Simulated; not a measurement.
# O7Sb2H2, a composed functional: a self-consistent calculation at fixed positions

Program: an electronic-structure code (development build), plane waves with its own PAW datasets. The cell is a known structure type with other elements put in, then strained and with its atoms displaced. It was generated, and needn't be a real material.

## Input

Lengths are in Å, energies in eV and positions fractional. Keys for the starting density, mixing and convergence are left out.

```yaml
crystal:
  lattice:
    - [3.287515, 4.270195, 0.002469]
    - [3.253622, -4.243964, -0.030814]
    - [1.154573, -0.013533, -4.64306]
  atoms:
    - { symbol: O, position: [0.397342, 0.064596, 0.298944] }
    - { symbol: O, position: [0.960055, 0.602713, 0.71661] }
    - { symbol: O, position: [0.569567, 0.901476, 0.738228] }
    - { symbol: O, position: [0.103706, 0.405392, 0.29207] }
    - { symbol: Sb, position: [0.221322, 0.252515, 0.080175] }
    - { symbol: Sb, position: [0.783928, 0.799705, 0.87135] }
    - { symbol: O, position: [0.415916, 0.414017, 0.717532] }
    - { symbol: O, position: [0.59735, 0.597829, 0.253167] }
    - { symbol: O, position: [0.99259, 0.985522, 0.035105] }
    - { symbol: H, position: [0.352363, 0.756911, 0.497784] }
    - { symbol: H, position: [0.712272, 0.323138, 0.481239] }
kpoints:
  mp_grid: { grid: [4, 4, 4], shift: [0.0, 0.5, 0.0] }
magnetization:
  spin_polarized: false
scf:
  occupations: { method: fermi_dirac }
  lower_state_search: "off"
hamiltonian:
  pseudopotentials: { kind: paw }
  xc: { exchange: { slater: 0.6, pbe: 0.4 }, correlation: vwn5 }
basis:
  ecutwfc: 420
```

## Result

- Free energy: -16787.9616 eV per cell, -1526.1783 eV per atom (its zero depends on the PAW datasets)
- Energy extrapolated to zero smearing: -16787.7856 eV per cell
- Valence electrons: 74
- k-points at the start of the run: 32
- Spin: not polarised

Electrons near each atom are the smooth valence density's integral over a sphere (radii in Å: O 0.95, Sb 1.40, H 0.66). The spheres may overlap, only waves up to 11 Å⁻¹ are summed, and the values aren't ionic charges.

| Atom | Electrons |
|---|---|
| O 1 | 5.57 |
| O 2 | 5.66 |
| O 3 | 5.96 |
| O 4 | 5.96 |
| Sb 5 | 15.79 |
| Sb 6 | 15.88 |
| O 7 | 5.58 |
| O 8 | 5.50 |
| O 9 | 6.20 |
| H 10 | 0.29 |
| H 11 | 0.27 |

Long-wave Fourier components of the smooth valence density, as its integral over the cell times exp(-iG·r), in electrons:

| h k l | d, Å | Re | Im |
|---|---|---|---|
| 1 0 0 | 5.109 | 0.61 | -2.30 |
| 0 1 0 | 5.062 | -0.03 | 1.63 |
| 0 0 1 | 4.638 | 15.9 | 1.63 |
| 1 -1 0 | 4.257 | 25.9 | 3.74 |
| 0 1 1 | 3.823 | -8.68 | 0.12 |
| 1 0 1 | 3.821 | -6.91 | -0.51 |
| 1 1 0 | 3.170 | -25.8 | 3.20 |
| 1 -1 -1 | 3.148 | 19.9 | 2.80 |
| 1 0 -1 | 3.145 | 22.2 | 0.60 |
| 1 -1 1 | 3.124 | 20.1 | 2.19 |
| 0 1 -1 | 3.122 | 22.7 | -1.52 |
| 1 1 1 | 2.980 | -19.0 | 0.21 |
| 2 -1 0 | 2.600 | 1.19 | 0.73 |
| 1 -2 0 | 2.581 | -1.62 | 0.09 |

This state isn't known to be the ground state.
